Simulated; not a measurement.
# Pt4In2Sr4, PBE: a self-consistent calculation at fixed positions

Program: an electronic-structure code (development build), plane waves with its own PAW datasets. The cell is strained, with displaced atoms. It was generated, and needn't be a real material.

## Input

Lengths are in Å, energies in eV and positions fractional. Keys for the starting density, mixing and convergence are left out.

```yaml
crystal:
  lattice:
    - [5.133327, 2.997037, 0.006598]
    - [5.142398, -3.012586, -0.008698]
    - [1.894837, -0.02351, -8.074848]
  atoms:
    - { symbol: Pt, position: [0.267803, 0.99962, 0.994771] }
    - { symbol: Pt, position: [0.991297, 0.734272, 0.503664] }
    - { symbol: Pt, position: [0.728443, 0.001485, 0.995684] }
    - { symbol: Pt, position: [0.999, 0.27822, 0.498411] }
    - { symbol: In, position: [0.132145, 0.871807, 0.750169] }
    - { symbol: In, position: [0.877943, 0.133889, 0.244582] }
    - { symbol: Sr, position: [0.498016, 0.209239, 0.642774] }
    - { symbol: Sr, position: [0.793245, 0.511625, 0.848801] }
    - { symbol: Sr, position: [0.500375, 0.784213, 0.351256] }
    - { symbol: Sr, position: [0.196848, 0.4936, 0.144597] }
kpoints:
  mp_grid: { grid: [4, 4, 3], shift: [0.5, 0.5, 0.0] }
magnetization:
  spin_polarized: false
scf:
  occupations: { method: fermi_dirac }
  lower_state_search: "off"
hamiltonian:
  pseudopotentials: { kind: paw }
  xc: pbe
basis:
  ecutwfc: 420
```

## Result

- Free energy: -75472.7051 eV per cell, -7547.2705 eV per atom (its zero depends on the PAW datasets)
- Energy extrapolated to zero smearing: -75472.6484 eV per cell
- Valence electrons: 138
- k-points at the start of the run: 24
- Spin: not polarised

Electrons near each atom are the smooth valence density's integral over a sphere (radii in Å: Pt 1.40, In 1.40, Sr 1.40). The spheres may overlap, only waves up to 11 Å⁻¹ are summed, and the values aren't ionic charges.

| Atom | Electrons |
|---|---|
| Pt 1 | 16.99 |
| Pt 2 | 16.97 |
| Pt 3 | 16.96 |
| Pt 4 | 16.98 |
| In 5 | 11.64 |
| In 6 | 11.62 |
| Sr 7 | 8.08 |
| Sr 8 | 8.09 |
| Sr 9 | 8.07 |
| Sr 10 | 8.08 |

Long-wave Fourier components of the smooth valence density, as its integral over the cell times exp(-iG·r), in electrons:

| h k l | d, Å | Re | Im |
|---|---|---|---|
| 0 0 1 | 8.074 | 0.22 | 1.26 |
| 0 1 0 | 5.155 | 29.3 | 0.11 |
| 1 0 0 | 5.147 | 31.0 | 0.49 |
| 1 1 0 | 5.002 | 3.93 | -1.19 |
| 1 1 1 | 4.768 | -0.42 | -0.32 |
| 0 1 1 | 4.608 | 17.8 | 0.93 |
| 1 0 1 | 4.582 | -17.4 | -1.28 |
| 1 0 -1 | 4.133 | -24.9 | -0.28 |
| 0 1 -1 | 4.123 | 27.4 | -1.30 |
| 0 0 2 | 4.037 | 28.7 | 0.38 |
| 1 1 -1 | 3.874 | 1.78 | 0.15 |
| 1 1 2 | 3.565 | -1.16 | 1.49 |
| 0 1 2 | 3.386 | 1.65 | 0.77 |
| 1 0 2 | 3.367 | 2.15 | -0.44 |

This state isn't known to be the ground state.
